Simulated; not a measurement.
# Te4Zn4, PBE: a self-consistent calculation at fixed positions

Program: an electronic-structure code (development build), plane waves with its own PAW datasets. The cell is a crystal's, with a point defect. It was generated, and needn't be a real material.

## Input

Lengths are in Å, energies in eV and positions fractional. Keys for the starting density, mixing and convergence are left out.

```yaml
crystal:
  lattice:
    - [-3.085778, 0.020971, 3.07695]
    - [3.092062, -6.128712, 3.041291]
    - [3.05808, 6.136673, 3.091195]
  atoms:
    - { symbol: Te, position: [0.013284, 0.987616, 0.985754] }
    - { symbol: Te, position: [0.994808, 0.511299, 0.501427] }
    - { symbol: Zn, position: [0.507162, 0.002944, 0.479728] }
    - { symbol: Te, position: [0.472841, 0.488674, 0.003721] }
    - { symbol: Te, position: [0.020426, 0.143448, 0.366222] }
    - { symbol: Zn, position: [0.001833, 0.645793, 0.886152] }
    - { symbol: Zn, position: [0.479603, 0.103108, 0.873655] }
    - { symbol: Zn, position: [0.517382, 0.607726, 0.366705] }
kpoints:
  mp_grid: { grid: [4, 3, 3], shift: [0.5, 0.0, 0.0] }
magnetization:
  spin_polarized: false
scf:
  occupations: { method: fermi_dirac }
  lower_state_search: "off"
hamiltonian:
  pseudopotentials: { kind: paw }
  xc: pbe
basis:
  ecutwfc: 420
```

## Result

- Free energy: -41195.2385 eV per cell, -5149.4048 eV per atom (its zero depends on the PAW datasets)
- Energy extrapolated to zero smearing: -41195.1808 eV per cell
- Valence electrons: 112
- k-points at the start of the run: 18
- Spin: not polarised

Electrons near each atom are the smooth valence density's integral over a sphere (radii in Å: Te 1.40, Zn 1.40). The spheres may overlap, only waves up to 11 Å⁻¹ are summed, and the values aren't ionic charges.

| Atom | Electrons |
|---|---|
| Te 1 | 14.30 |
| Te 2 | 14.26 |
| Zn 3 | 11.09 |
| Te 4 | 14.17 |
| Te 5 | 14.25 |
| Zn 6 | 11.28 |
| Zn 7 | 11.22 |
| Zn 8 | 11.27 |

Long-wave Fourier components of the smooth valence density, as its integral over the cell times exp(-iG·r), in electrons:

| h k l | d, Å | Re | Im |
|---|---|---|---|
| 0 0 1 | 7.094 | 2.38 | -3.98 |
| 0 1 0 | 7.082 | -0.83 | -1.19 |
| 0 1 -1 | 6.133 | 7.92 | 1.99 |
| 1 0 0 | 4.357 | 4.38 | -4.07 |
| 0 1 1 | 4.343 | -0.19 | 5.12 |
| 1 -1 0 | 3.724 | 4.90 | -2.71 |
| 1 0 1 | 3.718 | -1.48 | -3.43 |
| 1 0 -1 | 3.708 | -2.88 | -5.04 |
| 0 1 -2 | 3.702 | -3.98 | -4.17 |
| 1 1 0 | 3.698 | -0.05 | -0.38 |
| 0 2 -1 | 3.696 | 4.51 | 4.99 |
| 1 -1 1 | 3.568 | 40.7 | -36.1 |
| 0 0 2 | 3.547 | 39.7 | 41.4 |
| 0 2 0 | 3.541 | 40.5 | -35.5 |

This state isn't known to be the ground state.
